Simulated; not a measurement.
# Sb2Hg2P4, a composed functional: a self-consistent calculation at fixed positions

Program: an electronic-structure code (development build), plane waves with its own PAW datasets. The cell is a known structure type with other elements put in, then strained and with its atoms displaced. It was generated, and needn't be a real material.

## Input

Lengths are in Å, energies in eV and positions fractional. Keys for the starting density, mixing and convergence are left out.

```yaml
crystal:
  lattice:
    - [0.116063, 5.548565, -0.139505]
    - [5.936249, 0.116063, -0.096177]
    - [3.116374, 2.963176, -5.831662]
  atoms:
    - { symbol: Sb, position: [0.543784, 0.491451, 0.958221] }
    - { symbol: Sb, position: [0.211785, 0.704891, 0.51349] }
    - { symbol: Hg, position: [0.01725, 0.025526, 0.001791] }
    - { symbol: Hg, position: [0.678336, 0.244258, 0.548759] }
    - { symbol: P, position: [0.356959, 0.446907, 0.742417] }
    - { symbol: P, position: [0.614906, 0.148244, 0.24745] }
    - { symbol: P, position: [0.917557, 0.875639, 0.73804] }
    - { symbol: P, position: [0.113677, 0.546211, 0.252677] }
kpoints:
  mp_grid: { grid: [4, 4, 3], shift: [0.5, 0.5, 0.0] }
magnetization:
  spin_polarized: false
scf:
  occupations: { method: fermi_dirac, width: 0.0108 }
  lower_state_search: "off"
hamiltonian:
  pseudopotentials: { kind: paw }
  xc: { exchange: pbe, correlation: lda }
basis:
  ecutwfc: 420
```

## Result

- Free energy: -43979.4002 eV per cell, -5497.4250 eV per atom (its zero depends on the PAW datasets)
- Energy extrapolated to zero smearing: -43979.3993 eV per cell
- Valence electrons: 90
- k-points at the start of the run: 24
- Spin: not polarised

Electrons near each atom are the smooth valence density's integral over a sphere (radii in Å: Sb 1.40, Hg 1.40, P 1.39). The spheres may overlap, only waves up to 11 Å⁻¹ are summed, and the values aren't ionic charges.

| Atom | Electrons |
|---|---|
| Sb 1 | 13.43 |
| Sb 2 | 13.52 |
| Hg 3 | 18.68 |
| Hg 4 | 18.78 |
| P 5 | 5.26 |
| P 6 | 4.62 |
| P 7 | 4.69 |
| P 8 | 4.52 |

Long-wave Fourier components of the smooth valence density, as its integral over the cell times exp(-iG·r), in electrons:

| h k l | d, Å | Re | Im |
|---|---|---|---|
| 0 0 1 | 5.707 | -0.03 | 9.27 |
| 0 1 1 | 5.329 | 8.83 | -2.09 |
| 0 1 0 | 5.198 | -0.46 | -8.97 |
| 1 0 1 | 5.079 | 5.94 | -5.54 |
| 1 0 0 | 4.895 | 1.56 | 3.75 |
| 1 1 1 | 4.130 | 0.44 | -8.44 |
| 1 -1 0 | 3.971 | 0.41 | -6.90 |
| 1 1 2 | 3.439 | 45.8 | -8.37 |
| 1 -1 1 | 3.280 | 45.1 | 8.11 |
| 1 1 0 | 3.260 | 42.4 | 13.5 |
| 0 1 2 | 3.248 | -1.71 | -9.24 |
| 1 -1 -1 | 3.240 | 40.3 | -3.18 |
| 1 0 2 | 3.208 | 6.49 | 0.21 |
| 0 1 -1 | 3.159 | 4.65 | 3.38 |

This state isn't known to be the ground state.
